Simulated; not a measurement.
# Fe4P2O10, PBE: a self-consistent calculation at fixed positions

Program: an electronic-structure code (development build), plane waves with its own PAW datasets. The cell matches entry 1545075 of the Crystallography Open Database, at 1.039 times its volume per atom.

## Input

Lengths are in Å, energies in eV and positions fractional. Keys for the starting density, mixing and convergence are left out.

```yaml
crystal:
  lattice:
    - [-2.71303658, 2.71303658, 6.33256253]
    - [2.71303658, -2.71303658, 6.33256253]
    - [2.71303658, 2.71303658, -6.33256253]
  atoms:
    - { symbol: Fe, position: [0.5, 0.5, 0.0] }
    - { symbol: Fe, position: [0.5, 0.0, 0.0] }
    - { symbol: Fe, position: [0.0, 0.5, 0.5] }
    - { symbol: Fe, position: [0.5, 0.5, 0.5] }
    - { symbol: P, position: [0.875, 0.125, 0.75] }
    - { symbol: P, position: [0.125, 0.875, 0.25] }
    - { symbol: O, position: [0.2947, 0.808, 0.4867] }
    - { symbol: O, position: [0.808, 0.8213, 0.5133] }
    - { symbol: O, position: [0.8213, 0.808, 0.0133] }
    - { symbol: O, position: [0.808, 0.2947, 0.9867] }
    - { symbol: O, position: [0.7053, 0.192, 0.5133] }
    - { symbol: O, position: [0.192, 0.7053, 0.0133] }
    - { symbol: O, position: [0.1787, 0.192, 0.9867] }
    - { symbol: O, position: [0.192, 0.1787, 0.4867] }
    - { symbol: O, position: [0.625, 0.375, 0.25] }
    - { symbol: O, position: [0.375, 0.625, 0.75] }
kpoints:
  mp_grid: { grid: [4, 4, 5], shift: [0.5, 0.5, 0.5] }
magnetization:
  spin_polarized: true
scf:
  occupations: { method: fermi_dirac, width: 0.0285 }
hamiltonian:
  pseudopotentials: { kind: paw }
  xc: pbe
basis:
  ecutwfc: 420
```

## Result

- Free energy: -25109.3588 eV per cell, -1569.3349 eV per atom (its zero depends on the PAW datasets)
- Energy extrapolated to zero smearing: -25109.3563 eV per cell
- Valence electrons: 134
- k-points at the start of the run: 40 (the crystal's symmetry wasn't imposed)
- Spin: collinear
- Total spin moment of the cell: about 0.0 μB

Electrons near each atom are the smooth valence density's integral over a sphere (radii in Å: Fe 1.40, P 1.39, O 0.95). The spheres may overlap, only waves up to 11 Å⁻¹ are summed, and the values aren't ionic charges. The spin moments are the program's own, from other spheres that don't overlap.

| Atom | Electrons | Spin moment, μB |
|---|---|---|
| Fe 1 | 15.45 | -3.58 |
| Fe 2 | 15.45 | 3.58 |
| Fe 3 | 15.45 | -3.58 |
| Fe 4 | 15.45 | 3.58 |
| P 5 | 9.70 | 0.00 |
| P 6 | 9.70 | 0.00 |
| O 7 | 5.92 | 0.09 |
| O 8 | 5.92 | -0.09 |
| O 9 | 5.92 | 0.09 |
| O 10 | 5.92 | -0.09 |
| O 11 | 5.92 | 0.09 |
| O 12 | 5.92 | -0.09 |
| O 13 | 5.92 | 0.09 |
| O 14 | 5.92 | -0.09 |
| O 15 | 5.64 | 0.00 |
| O 16 | 5.64 | 0.00 |

Long-wave Fourier components of the smooth valence density, as its integral over the cell times exp(-iG·r), in electrons:

| h k l | d, Å | Re | Im |
|---|---|---|---|
| 0 1 0 | 4.988 | -21.2 | 0.00 |
| 0 1 -1 | 4.988 | 21.2 | 0.00 |
| 1 0 0 | 4.988 | -21.2 | 0.00 |
| 1 0 -1 | 4.988 | -21.2 | 0.00 |
| 1 2 -2 | 3.332 | -35.7 | 0.00 |
| 1 2 -1 | 3.332 | -35.7 | 0.00 |
| 2 1 -1 | 3.332 | 35.7 | 0.00 |
| 2 1 -2 | 3.332 | -35.7 | 0.00 |
| 0 2 -1 | 3.281 | -15.2 | 0.00 |
| 1 1 0 | 3.281 | 15.2 | 0.00 |
| 1 1 -2 | 3.281 | -15.2 | 0.00 |
| 2 0 -1 | 3.281 | 15.2 | 0.00 |
| 2 2 -2 | 3.166 | 37.7 | 0.00 |
| 1 -1 1 | 2.713 | -11.0 | 0.00 |

This state isn't known to be the ground state.
